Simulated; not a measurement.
# Si2Al2Sr2, PBE0: a self-consistent calculation at fixed positions

Program: an electronic-structure code (development build), plane waves with its own PAW datasets. The cell is a crystal's, with a point defect. It was generated, and needn't be a real material.

## Input

Lengths are in Å, energies in eV and positions fractional. Keys for the starting density, mixing and convergence are left out.

```yaml
crystal:
  lattice:
    - [0.039975, 0.077517, 4.887723]
    - [4.221426, 0.046242, 0.03372]
    - [2.198611, 9.830293, -2.27445]
  atoms:
    - { symbol: Si, position: [0.327778, 0.580649, 0.718635] }
    - { symbol: Si, position: [0.59824, 0.406178, 0.271018] }
    - { symbol: Al, position: [0.405693, 0.153181, 0.837488] }
    - { symbol: Al, position: [0.507591, 0.936795, 0.116351] }
    - { symbol: Sr, position: [0.228877, 0.839223, 0.367292] }
    - { symbol: Sr, position: [0.822567, 0.136783, 0.621991] }
kpoints:
  mp_grid: { grid: [3, 3, 1], shift: [0, 0, 0] }
magnetization:
  spin_polarized: false
scf:
  occupations: { method: cold, width: 0.0466 }
hamiltonian:
  pseudopotentials: { kind: paw }
  xc: pbe0
basis:
  ecutwfc: 420
```

## Result

The hybrid ran on the mesh above. Its free energy and density were then corrected to a 4×5×2 mesh, by adding the change that a PBE run showed between the two meshes.

- Free energy: -9439.7357 eV per cell, -1573.2893 eV per atom (its zero depends on the PAW datasets)
- Valence electrons: 34
- k-points at the start of the run: 5
- Spin: not polarised

Electrons near each atom are the smooth valence density's integral over a sphere (radii in Å: Si 1.40, Al 1.40, Sr 1.40). The spheres may overlap, only waves up to 11 Å⁻¹ are summed, and the values aren't ionic charges.

| Atom | Electrons |
|---|---|
| Si 1 | 3.50 |
| Si 2 | 3.19 |
| Al 3 | 2.33 |
| Al 4 | 1.88 |
| Sr 5 | 8.02 |
| Sr 6 | 7.99 |

Long-wave Fourier components of the smooth valence density, as its integral over the cell times exp(-iG·r), in electrons:

| h k l | d, Å | Re | Im |
|---|---|---|---|
| 0 0 1 | 9.841 | -10.5 | -0.02 |
| 0 0 2 | 4.920 | -6.02 | -0.46 |
| 1 0 0 | 4.776 | -2.31 | -2.34 |
| 1 0 -1 | 4.707 | 0.74 | -2.22 |
| 0 1 1 | 4.145 | 2.75 | -0.26 |
| 0 1 0 | 4.108 | 5.09 | -0.20 |
| 1 0 1 | 3.978 | -7.97 | 2.01 |
| 1 0 -2 | 3.861 | -8.01 | 3.29 |
| 0 1 2 | 3.585 | -4.78 | -0.87 |
| 0 1 -1 | 3.515 | -8.73 | -0.35 |
| 0 0 3 | 3.280 | 8.03 | 0.47 |
| 1 1 0 | 3.219 | 10.5 | -0.02 |
| 1 -1 -1 | 3.169 | 10.6 | -2.73 |
| 1 0 2 | 3.113 | 10.4 | -0.29 |

This state isn't known to be the ground state.
